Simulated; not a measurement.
# BeAs4O6K, revPBE: a self-consistent calculation at fixed positions

Program: an electronic-structure code (development build), plane waves with its own PAW datasets. The cell is a known structure type with other elements put in, then strained and with its atoms displaced. It was generated, and needn't be a real material.

## Input

Lengths are in Å, energies in eV and positions fractional. Keys for the starting density, mixing and convergence are left out.

```yaml
crystal:
  lattice:
    - [2.37088, 4.138388, 0.027072]
    - [-2.568393, 4.252422, 0.003649]
    - [0.040667, 0.030796, 9.032318]
  atoms:
    - { symbol: Be, position: [0.020361, 0.020605, 0.988447] }
    - { symbol: As, position: [0.313248, 0.37801, 0.200484] }
    - { symbol: As, position: [0.660838, 0.683456, 0.221975] }
    - { symbol: As, position: [0.368766, 0.29782, 0.763223] }
    - { symbol: As, position: [0.655573, 0.697408, 0.793802] }
    - { symbol: O, position: [0.501078, 0.49081, 0.310111] }
    - { symbol: O, position: [0.518381, 0.976994, 0.320564] }
    - { symbol: O, position: [0.987685, 0.505507, 0.323693] }
    - { symbol: O, position: [0.059072, 0.495966, 0.676361] }
    - { symbol: O, position: [0.515994, 0.978633, 0.670075] }
    - { symbol: O, position: [0.555044, 0.46202, 0.680858] }
    - { symbol: K, position: [0.02371, 0.001043, 0.491253] }
kpoints:
  mp_grid: { grid: [4, 4, 2], shift: [0.0, 0.5, 0.5] }
magnetization:
  spin_polarized: false
scf:
  occupations: { method: fermi_dirac }
  lower_state_search: "off"
hamiltonian:
  pseudopotentials: { kind: paw }
  xc: revpbe
basis:
  ecutwfc: 420
```

## Result

- Free energy: -24476.8334 eV per cell, -2039.7361 eV per atom (its zero depends on the PAW datasets)
- Energy extrapolated to zero smearing: -24476.7648 eV per cell
- Valence electrons: 107
- k-points at the start of the run: 16
- Spin: not polarised

Electrons near each atom are the smooth valence density's integral over a sphere (radii in Å: Be 1.31, As 1.40, O 0.95, K 1.40). The spheres may overlap, only waves up to 11 Å⁻¹ are summed, and the values aren't ionic charges.

| Atom | Electrons |
|---|---|
| Be 1 | 1.14 |
| As 2 | 15.55 |
| As 3 | 17.01 |
| As 4 | 17.37 |
| As 5 | 15.31 |
| O 6 | 6.09 |
| O 7 | 5.99 |
| O 8 | 5.99 |
| O 9 | 6.03 |
| O 10 | 6.10 |
| O 11 | 5.98 |
| K 12 | 7.85 |

Long-wave Fourier components of the smooth valence density, as its integral over the cell times exp(-iG·r), in electrons:

| h k l | d, Å | Re | Im |
|---|---|---|---|
| 0 0 1 | 9.032 | -9.76 | -0.30 |
| 0 0 2 | 4.516 | -55.2 | -2.75 |
| 0 1 0 | 4.342 | -23.8 | 2.33 |
| 1 1 0 | 4.192 | -26.8 | 1.72 |
| 1 0 0 | 4.169 | -28.4 | 0.56 |
| 0 1 -1 | 3.921 | -10.6 | -3.88 |
| 0 1 1 | 3.907 | -1.66 | 6.55 |
| 1 1 1 | 3.813 | -6.39 | -1.74 |
| 1 0 1 | 3.802 | -6.69 | -3.13 |
| 1 1 -1 | 3.792 | -3.69 | 2.37 |
| 1 0 -1 | 3.768 | -5.40 | 4.18 |
| 0 1 -2 | 3.137 | 32.6 | -5.75 |
| 0 1 2 | 3.123 | 22.5 | 2.75 |
| 1 1 2 | 3.084 | 34.4 | -2.58 |

This state isn't known to be the ground state.
